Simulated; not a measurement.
# Cu6S4K2, a composed functional +U: a self-consistent calculation at fixed positions

Program: an electronic-structure code (development build), plane waves with its own PAW datasets. The cell is strained, with displaced atoms. It was generated, and needn't be a real material.

## Input

Lengths are in Å, energies in eV and positions fractional. Keys for the starting density, mixing and convergence are left out.

```yaml
crystal:
  lattice:
    - [0.012538, 4.086498, 0.109415]
    - [7.510666, -2.019779, 0.118623]
    - [3.144099, -0.197688, -7.753204]
  atoms:
    - { symbol: Cu, position: [0.05389, 0.120533, 0.601213] }
    - { symbol: Cu, position: [0.950391, 0.887599, 0.398263] }
    - { symbol: S, position: [0.131169, 0.398787, 0.318695] }
    - { symbol: S, position: [0.811562, 0.606719, 0.701902] }
    - { symbol: Cu, position: [0.700685, 0.391013, 0.579841] }
    - { symbol: Cu, position: [0.293488, 0.618704, 0.419708] }
    - { symbol: K, position: [0.166693, 0.264389, 0.949183] }
    - { symbol: K, position: [0.842731, 0.731944, 0.058839] }
    - { symbol: Cu, position: [0.625493, 0.203412, 0.345462] }
    - { symbol: Cu, position: [0.42305, 0.825087, 0.622457] }
    - { symbol: S, position: [0.542654, 0.053891, 0.770098] }
    - { symbol: S, position: [0.466524, 0.9591, 0.241266] }
kpoints:
  mp_grid: { grid: [5, 3, 3], shift: [0.0, 0.0, 0.0] }
magnetization:
  spin_polarized: false
scf:
  occupations: { method: fermi_dirac }
  lower_state_search: "off"
hamiltonian:
  pseudopotentials: { kind: paw }
  xc: { exchange: { b88: 0.11, pbe: 0.89 }, correlation: pbe }
  hubbard:
    projectors: all-electron-ortho-atomic
    sites: [{ species: Cu, l: d, u_eff: 4.33 }]
basis:
  ecutwfc: 420
```

## Result

- Free energy: -46445.9069 eV per cell, -3870.4922 eV per atom (its zero depends on the PAW datasets)
- Energy extrapolated to zero smearing: -46445.9057 eV per cell
- Valence electrons: 156
- k-points at the start of the run: 23
- Spin: not polarised

Electrons near each atom are the smooth valence density's integral over a sphere (radii in Å: Cu 1.40, S 1.32, K 1.40). The spheres may overlap, only waves up to 11 Å⁻¹ are summed, and the values aren't ionic charges.

| Atom | Electrons |
|---|---|
| Cu 1 | 18.41 |
| Cu 2 | 18.47 |
| S 3 | 5.47 |
| S 4 | 5.31 |
| Cu 5 | 18.52 |
| Cu 6 | 18.64 |
| K 7 | 7.82 |
| K 8 | 7.83 |
| Cu 9 | 18.59 |
| Cu 10 | 18.39 |
| S 11 | 5.33 |
| S 12 | 5.37 |

Eigenvalues of the Hubbard occupation matrices (for one spin):

- Cu 1 3d: 0.98 0.98 0.99 0.99 0.99
- Cu 2 3d: 0.98 0.98 0.99 0.99 0.99
- Cu 5 3d: 0.97 0.99 0.99 0.99 0.99
- Cu 6 3d: 0.97 0.98 0.99 0.99 0.99
- Cu 9 3d: 0.97 0.98 0.99 0.99 0.99
- Cu 10 3d: 0.98 0.98 0.99 0.99 0.99

Long-wave Fourier components of the smooth valence density, as the integral over the cell of the density times exp(-iG·r), in electrons:

| h k l | d, Å | Re | Im |
|---|---|---|---|
| 0 0 1 | 7.815 | -72.1 | -2.55 |
| 0 1 0 | 7.029 | 13.1 | -1.34 |
| 0 1 1 | 6.497 | -1.45 | -1.33 |
| 0 1 -1 | 4.493 | -6.53 | -2.31 |
| 0 1 2 | 4.086 | -9.52 | 3.64 |
| 1 0 0 | 3.947 | -1.20 | 4.12 |
| 0 0 2 | 3.908 | 17.6 | -0.24 |
| 1 -1 0 | 3.894 | -8.13 | 1.06 |
| 0 2 1 | 3.740 | -6.57 | -0.57 |
| 1 -1 -1 | 3.713 | 14.9 | -7.19 |
| 1 0 1 | 3.594 | 6.11 | -2.66 |
| 0 2 0 | 3.515 | -18.3 | 2.78 |
| 1 0 -1 | 3.457 | 1.62 | 1.29 |
| 1 -1 1 | 3.295 | 10.2 | 1.31 |

This state isn't known to be the ground state.
